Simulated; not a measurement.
# InPd2La, r2SCAN with spin-orbit coupling: a self-consistent calculation at fixed positions

Program: an electronic-structure code (development build), plane waves with its own PAW datasets. The cell is a known structure type with other elements put in, then strained and with its atoms displaced. It was generated, and needn't be a real material.

## Input

Lengths are in Å, energies in eV and positions fractional. Keys for the starting density, mixing and convergence are left out.

```yaml
crystal:
  lattice:
    - [0.046996, 3.362615, 3.358764]
    - [3.437215, 0.035004, 3.370756]
    - [3.427006, 3.364398, 0.045213]
  atoms:
    - { symbol: In, position: [0.892934, 0.017219, 0.07781] }
    - { symbol: Pd, position: [0.273547, 0.264193, 0.191807] }
    - { symbol: Pd, position: [0.772445, 0.703949, 0.795168] }
    - { symbol: La, position: [0.514834, 0.469598, 0.499142] }
kpoints:
  mp_grid: { grid: [5, 5, 5], shift: [0.5, 0.5, 0.0] }
magnetization:
  noncollinear: true
  spin_orbit: true
scf:
  occupations: { method: methfessel_paxton, width: 0.0331 }
hamiltonian:
  pseudopotentials: { kind: paw_fr }
  xc: r2scan
basis:
  ecutwfc: 500
```

## Result

- Free energy: -25811.4838 eV per cell, -6452.8710 eV per atom (its zero depends on the PAW datasets)
- Energy extrapolated to zero smearing: -25811.4838 eV per cell
- Valence electrons: 60
- k-points at the start of the run: 63
- Spin: spinor wavefunctions, with every site's spin moment under 0.01 μB

Electrons near each atom are the smooth valence density's integral over a sphere (radii in Å: In 1.40, Pd 1.40, La 1.40). The spheres may overlap, only waves up to 11 Å⁻¹ are summed, and the values aren't ionic charges.

| Atom | Electrons |
|---|---|
| In 1 | 11.77 |
| Pd 2 | 17.56 |
| Pd 3 | 17.49 |
| La 4 | 8.48 |

Long-wave Fourier components of the smooth valence density, as the integral over the cell of the density times exp(-iG·r), in electrons:

| h k l | d, Å | Re | Im |
|---|---|---|---|
| 1 1 1 | 3.935 | -0.30 | 0.10 |
| 0 1 0 | 3.880 | -1.75 | -2.60 |
| 0 0 1 | 3.865 | 11.1 | -3.96 |
| 1 0 0 | 3.863 | 1.30 | 6.24 |
| 0 1 1 | 3.408 | -13.4 | -7.38 |
| 1 0 1 | 3.346 | -11.0 | 3.61 |
| 1 1 0 | 3.342 | -13.1 | 6.02 |
| 1 2 1 | 2.406 | 27.2 | 2.37 |
| 1 1 2 | 2.401 | 24.8 | -1.51 |
| 2 1 1 | 2.376 | 25.1 | 1.29 |
| 1 -1 0 | 2.375 | 24.3 | -1.00 |
| 1 0 -1 | 2.366 | 21.9 | 1.90 |
| 0 1 -1 | 2.353 | 23.7 | 3.57 |
| 1 2 2 | 2.066 | 6.85 | -2.36 |

This state isn't known to be the ground state.
